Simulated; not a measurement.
# O8Ni2Cu2, PBEsol: a self-consistent calculation at fixed positions

Program: an electronic-structure code (development build), plane waves with its own PAW datasets. The cell is a known structure type with other elements put in, then strained and with its atoms displaced. It was generated, and needn't be a real material.

## Input

Lengths are in Å, energies in eV and positions fractional. Keys for the starting density, mixing and convergence are left out.

```yaml
crystal:
  lattice:
    - [3.768898, 0.095463, 0.025211]
    - [1.735453, -5.883965, -0.15168]
    - [-0.031266, -0.130539, -4.774171]
  atoms:
    - { symbol: O, position: [0.927414, 0.140943, 0.975902] }
    - { symbol: O, position: [0.075263, 0.858747, 0.459366] }
    - { symbol: O, position: [0.495003, 0.029658, 0.663894] }
    - { symbol: O, position: [0.526074, 0.965488, 0.171678] }
    - { symbol: O, position: [0.314885, 0.39487, 0.751914] }
    - { symbol: O, position: [0.683159, 0.608564, 0.248124] }
    - { symbol: O, position: [0.333393, 0.333487, 0.239647] }
    - { symbol: O, position: [0.666643, 0.657498, 0.7341] }
    - { symbol: Ni, position: [0.124506, 0.72474, 0.990199] }
    - { symbol: Ni, position: [0.856497, 0.278587, 0.491211] }
    - { symbol: Cu, position: [0.417563, 0.186635, 0.967024] }
    - { symbol: Cu, position: [0.595184, 0.82188, 0.484874] }
kpoints:
  mp_grid: { grid: [5, 3, 4], shift: [0.5, 0.0, 0.0] }
magnetization:
  spin_polarized: false
scf:
  occupations: { method: fermi_dirac }
  lower_state_search: "off"
hamiltonian:
  pseudopotentials: { kind: paw }
  xc: pbesol
basis:
  ecutwfc: 420
```

## Result

- Free energy: -29244.1070 eV per cell, -2437.0089 eV per atom (its zero depends on the PAW datasets)
- Energy extrapolated to zero smearing: -29243.8285 eV per cell
- Valence electrons: 122
- k-points at the start of the run: 31
- Spin: not polarised

Electrons near each atom are the smooth valence density's integral over a sphere (radii in Å: O 0.95, Ni 1.38, Cu 1.40). The spheres may overlap, only waves up to 11 Å⁻¹ are summed, and the values aren't ionic charges.

| Atom | Electrons |
|---|---|
| O 1 | 5.50 |
| O 2 | 5.50 |
| O 3 | 5.90 |
| O 4 | 5.87 |
| O 5 | 5.67 |
| O 6 | 5.49 |
| O 7 | 5.62 |
| O 8 | 5.80 |
| Ni 9 | 16.94 |
| Ni 10 | 16.99 |
| Cu 11 | 23.05 |
| Cu 12 | 23.44 |

Long-wave Fourier components of the smooth valence density, as its integral over the cell times exp(-iG·r), in electrons:

| h k l | d, Å | Re | Im |
|---|---|---|---|
| 0 1 0 | 5.919 | 12.1 | -0.23 |
| 0 0 1 | 4.769 | -0.47 | 1.27 |
| 0 1 1 | 3.817 | 2.94 | -6.34 |
| 1 0 0 | 3.641 | -16.4 | 2.72 |
| 0 1 -1 | 3.618 | -4.25 | -6.02 |
| 1 1 0 | 3.537 | -15.1 | 2.90 |
| 0 2 0 | 2.960 | -39.4 | 1.48 |
| 1 0 -1 | 2.933 | -2.57 | -29.3 |
| 1 0 1 | 2.856 | 4.80 | -32.1 |
| 1 1 1 | 2.849 | -3.95 | 31.2 |
| 1 1 -1 | 2.833 | 4.82 | 33.5 |
| 1 -1 0 | 2.795 | -8.82 | -1.09 |
| 1 2 0 | 2.659 | -9.03 | -0.66 |
| 0 2 1 | 2.579 | 5.75 | -33.7 |

This state isn't known to be the ground state.
